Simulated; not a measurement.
# Pb3Ga2S8K2, a composed functional: a self-consistent calculation at fixed positions

Program: an electronic-structure code (development build), plane waves with its own PAW datasets. The cell is a known structure type with other elements put in, then strained and with its atoms displaced. It was generated, and needn't be a real material.

## Input

Lengths are in Å, energies in eV and positions fractional. Keys for the starting density, mixing and convergence are left out.

```yaml
crystal:
  lattice:
    - [4.859137, 4.19699, 0.113816]
    - [4.796627, -4.125254, 0.027894]
    - [0.643952, -0.093147, -9.376607]
  atoms:
    - { symbol: Pb, position: [0.65009, 0.395295, 0.478461] }
    - { symbol: Pb, position: [0.174111, 0.820618, 0.49806] }
    - { symbol: Pb, position: [0.468907, 0.547697, 0.003331] }
    - { symbol: Ga, position: [0.114676, 0.39433, 0.240483] }
    - { symbol: Ga, position: [0.554532, 0.894069, 0.725161] }
    - { symbol: S, position: [0.220853, 0.270511, 0.445993] }
    - { symbol: S, position: [0.725072, 0.78369, 0.529566] }
    - { symbol: S, position: [0.261403, 0.254265, 0.06278] }
    - { symbol: S, position: [0.725341, 0.739476, 0.935539] }
    - { symbol: S, position: [0.768225, 0.377027, 0.237772] }
    - { symbol: S, position: [0.596445, 0.222578, 0.716593] }
    - { symbol: S, position: [0.109055, 0.771869, 0.262632] }
    - { symbol: S, position: [0.233319, 0.827167, 0.719699] }
    - { symbol: K, position: [0.685581, 0.931333, 0.243119] }
    - { symbol: K, position: [0.050196, 0.363473, 0.760326] }
kpoints:
  mp_grid: { grid: [3, 3, 2], shift: [0.5, 0.5, 0.5] }
magnetization:
  spin_polarized: false
scf:
  occupations: { method: fermi_dirac, width: 0.0126 }
  lower_state_search: "off"
hamiltonian:
  pseudopotentials: { kind: paw }
  xc:
    exchange: { pbe: { weight: 1.0, kappa: 0.818, mu: 0.1303 } }
    correlation: pbesol
basis:
  ecutwfc: 420
```

## Result

- Free energy: -52926.1018 eV per cell, -3528.4068 eV per atom (its zero depends on the PAW datasets)
- Energy extrapolated to zero smearing: -52926.1017 eV per cell
- Valence electrons: 134
- k-points at the start of the run: 9
- Spin: not polarised

Electrons near each atom are the smooth valence density's integral over a sphere (radii in Å: Pb 1.40, Ga 1.40, S 1.32, K 1.40). The spheres may overlap, only waves up to 11 Å⁻¹ are summed, and the values aren't ionic charges.

| Atom | Electrons |
|---|---|
| Pb 1 | 12.16 |
| Pb 2 | 12.34 |
| Pb 3 | 12.16 |
| Ga 4 | 12.72 |
| Ga 5 | 12.65 |
| S 6 | 5.36 |
| S 7 | 5.40 |
| S 8 | 5.48 |
| S 9 | 5.45 |
| S 10 | 5.48 |
| S 11 | 5.46 |
| S 12 | 5.39 |
| S 13 | 5.66 |
| K 14 | 7.92 |
| K 15 | 7.83 |

Long-wave Fourier components of the smooth valence density, as its integral over the cell times exp(-iG·r), in electrons:

| h k l | d, Å | Re | Im |
|---|---|---|---|
| 0 0 1 | 9.384 | -15.7 | -3.30 |
| 1 0 0 | 6.350 | -11.3 | -2.64 |
| 0 1 0 | 6.249 | -13.3 | 5.07 |
| 0 1 1 | 5.327 | -20.5 | 11.4 |
| 1 0 1 | 5.309 | -11.2 | -17.8 |
| 1 0 -1 | 5.211 | -3.70 | 14.7 |
| 0 1 -1 | 5.084 | 0.19 | -15.7 |
| 1 1 0 | 4.821 | -6.92 | -4.05 |
| 0 0 2 | 4.692 | -6.83 | -3.88 |
| 1 1 1 | 4.386 | -0.93 | -0.68 |
| 1 1 -1 | 4.197 | -18.4 | 1.64 |
| 1 -1 0 | 4.160 | -3.17 | 10.4 |
| 0 1 2 | 3.846 | -12.7 | 2.48 |
| 1 -1 -1 | 3.832 | 15.7 | 26.8 |

This state isn't known to be the ground state.
